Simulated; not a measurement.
# Te2Ba2Ag2, HSE06: a self-consistent calculation at fixed positions

Program: an electronic-structure code (development build), plane waves with its own PAW datasets. The cell is a known structure type with other elements put in, then strained and with its atoms displaced. It was generated, and needn't be a real material.

## Input

Lengths are in Å, energies in eV and positions fractional. Keys for the starting density, mixing and convergence are left out.

```yaml
crystal:
  lattice:
    - [2.474248, 4.283872, -0.247425]
    - [-2.792978, 4.467891, -0.091824]
    - [-0.287327, -0.361677, 8.978202]
  atoms:
    - { symbol: Te, position: [0.292373, 0.363043, 0.7394] }
    - { symbol: Te, position: [0.694458, 0.630602, 0.234818] }
    - { symbol: Ba, position: [0.339403, 0.286684, 0.26122] }
    - { symbol: Ba, position: [0.67538, 0.698966, 0.74487] }
    - { symbol: Ag, position: [0.012785, 0.940143, 0.038152] }
    - { symbol: Ag, position: [0.001265, 0.954733, 0.488036] }
kpoints:
  mp_grid: { grid: [3, 3, 1], shift: [0, 0, 0] }
magnetization:
  spin_polarized: false
scf:
  occupations: { method: gaussian, width: 0.2767 }
hamiltonian:
  pseudopotentials: { kind: paw }
  xc: hse06
basis:
  ecutwfc: 420
```

## Result

The hybrid ran on the mesh above. Its free energy and density were then corrected to a 4×4×2 mesh, by adding the change that a PBE run showed between the two meshes.

- Free energy: -41066.5479 eV per cell, -6844.4247 eV per atom (its zero depends on the PAW datasets)
- Valence electrons: 90
- k-points at the start of the run: 5
- Spin: not polarised

Electrons near each atom are the smooth valence density's integral over a sphere (radii in Å: Te 1.40, Ba 1.40, Ag 1.40). The spheres may overlap, only waves up to 11 Å⁻¹ are summed, and the values aren't ionic charges.

| Atom | Electrons |
|---|---|
| Te 1 | 14.31 |
| Te 2 | 14.26 |
| Ba 3 | 7.49 |
| Ba 4 | 7.51 |
| Ag 5 | 17.87 |
| Ag 6 | 17.93 |

Long-wave Fourier components of the smooth valence density, as its integral over the cell times exp(-iG·r), in electrons:

| h k l | d, Å | Re | Im |
|---|---|---|---|
| 0 0 1 | 8.944 | -0.95 | -5.55 |
| 0 1 0 | 4.653 | 9.86 | 9.76 |
| 0 0 2 | 4.472 | -6.84 | -8.40 |
| 1 1 0 | 4.356 | 9.35 | 8.03 |
| 1 0 0 | 4.354 | 18.0 | -1.45 |
| 0 1 1 | 4.152 | 8.01 | -1.82 |
| 0 1 -1 | 4.104 | -9.98 | 7.37 |
| 1 0 -1 | 4.071 | -13.3 | 4.30 |
| 1 1 -1 | 4.050 | 11.2 | 4.17 |
| 1 1 1 | 3.796 | -11.3 | -7.16 |
| 1 0 1 | 3.775 | 12.3 | -2.44 |
| 1 0 -2 | 3.280 | 34.4 | 2.42 |
| 1 1 -2 | 3.257 | 39.7 | 10.2 |
| 0 1 2 | 3.248 | 42.0 | 6.80 |

This state isn't known to be the ground state.
